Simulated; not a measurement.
# Hg4Ge2O10, PBE: a self-consistent calculation at fixed positions

Program: an electronic-structure code (development build), plane waves with its own PAW datasets. The cell is a known structure type with other elements put in, at an estimated volume. It was generated, and needn't be a real material.

## Input

Lengths are in Å, energies in eV and positions fractional. Keys for the starting density, mixing and convergence are left out.

```yaml
crystal:
  lattice:
    - [0.0, 0.0, 5.47764]
    - [4.452875, -5.796081, 2.73882]
    - [4.452875, 5.796081, -2.73882]
  atoms:
    - { symbol: Hg, position: [0.8804, 0.36646, 0.04886] }
    - { symbol: Hg, position: [0.198, 0.63354, 0.95114] }
    - { symbol: Hg, position: [0.8804, 0.95114, 0.63354] }
    - { symbol: Hg, position: [0.198, 0.04886, 0.36646] }
    - { symbol: Ge, position: [0.3872, 0.1442, 0.8558] }
    - { symbol: Ge, position: [0.6756, 0.8558, 0.1442] }
    - { symbol: O, position: [0.198, 0.3681, 0.9581] }
    - { symbol: O, position: [0.608, 0.6319, 0.0419] }
    - { symbol: O, position: [0.198, 0.0419, 0.6319] }
    - { symbol: O, position: [0.608, 0.9581, 0.3681] }
    - { symbol: O, position: [0.6888, 0.1593, 0.8407] }
    - { symbol: O, position: [0.0074, 0.8407, 0.1593] }
    - { symbol: O, position: [0.997, 0.314, 0.314] }
    - { symbol: O, position: [0.997, 0.686, 0.686] }
    - { symbol: O, position: [0.437, 0.0, 0.0] }
    - { symbol: O, position: [0.514, 0.5, 0.5] }
kpoints:
  mp_grid: { grid: [4, 3, 3], shift: [0.0, 0.5, 0.5] }
magnetization:
  spin_polarized: false
scf:
  occupations: { method: methfessel_paxton, width: 0.0294 }
  lower_state_search: "off"
hamiltonian:
  pseudopotentials: { kind: paw }
  xc: pbe
basis:
  ecutwfc: 420
```

## Result

- Free energy: -69495.4577 eV per cell, -4343.4661 eV per atom (its zero depends on the PAW datasets)
- Energy extrapolated to zero smearing: -69495.4567 eV per cell
- Valence electrons: 168
- k-points at the start of the run: 14
- Spin: not polarised

Electrons near each atom are the smooth valence density's integral over a sphere (radii in Å: Hg 1.40, Ge 1.40, O 0.95). The spheres may overlap, only waves up to 11 Å⁻¹ are summed, and the values aren't ionic charges.

| Atom | Electrons |
|---|---|
| Hg 1 | 18.78 |
| Hg 2 | 18.78 |
| Hg 3 | 18.78 |
| Hg 4 | 18.78 |
| Ge 5 | 14.98 |
| Ge 6 | 14.98 |
| O 7 | 5.75 |
| O 8 | 5.75 |
| O 9 | 5.75 |
| O 10 | 5.75 |
| O 11 | 5.75 |
| O 12 | 5.75 |
| O 13 | 5.42 |
| O 14 | 5.42 |
| O 15 | 5.83 |
| O 16 | 5.09 |

Long-wave Fourier components of the smooth valence density, as its integral over the cell times exp(-iG·r), in electrons:

| h k l | d, Å | Re | Im |
|---|---|---|---|
| 0 0 1 | 7.062 | 30.8 | 0.00 |
| 0 1 0 | 7.062 | 30.8 | 0.00 |
| 0 1 -1 | 5.796 | -35.3 | 0.00 |
| 1 0 0 | 4.953 | 19.3 | -5.98 |
| 1 1 -1 | 4.953 | 19.3 | -5.98 |
| 1 0 -1 | 4.666 | -12.8 | 0.08 |
| 1 1 0 | 4.666 | -12.8 | 0.08 |
| 0 1 1 | 4.453 | -27.6 | 0.00 |
| 1 0 1 | 3.635 | -0.02 | -0.28 |
| 1 1 -2 | 3.635 | -0.02 | -0.28 |
| 1 2 -1 | 3.635 | -0.02 | -0.28 |
| 1 -1 0 | 3.635 | -0.02 | -0.28 |
| 0 1 -2 | 3.545 | -54.2 | 0.00 |
| 0 2 -1 | 3.545 | -54.2 | 0.00 |

This state isn't known to be the ground state.
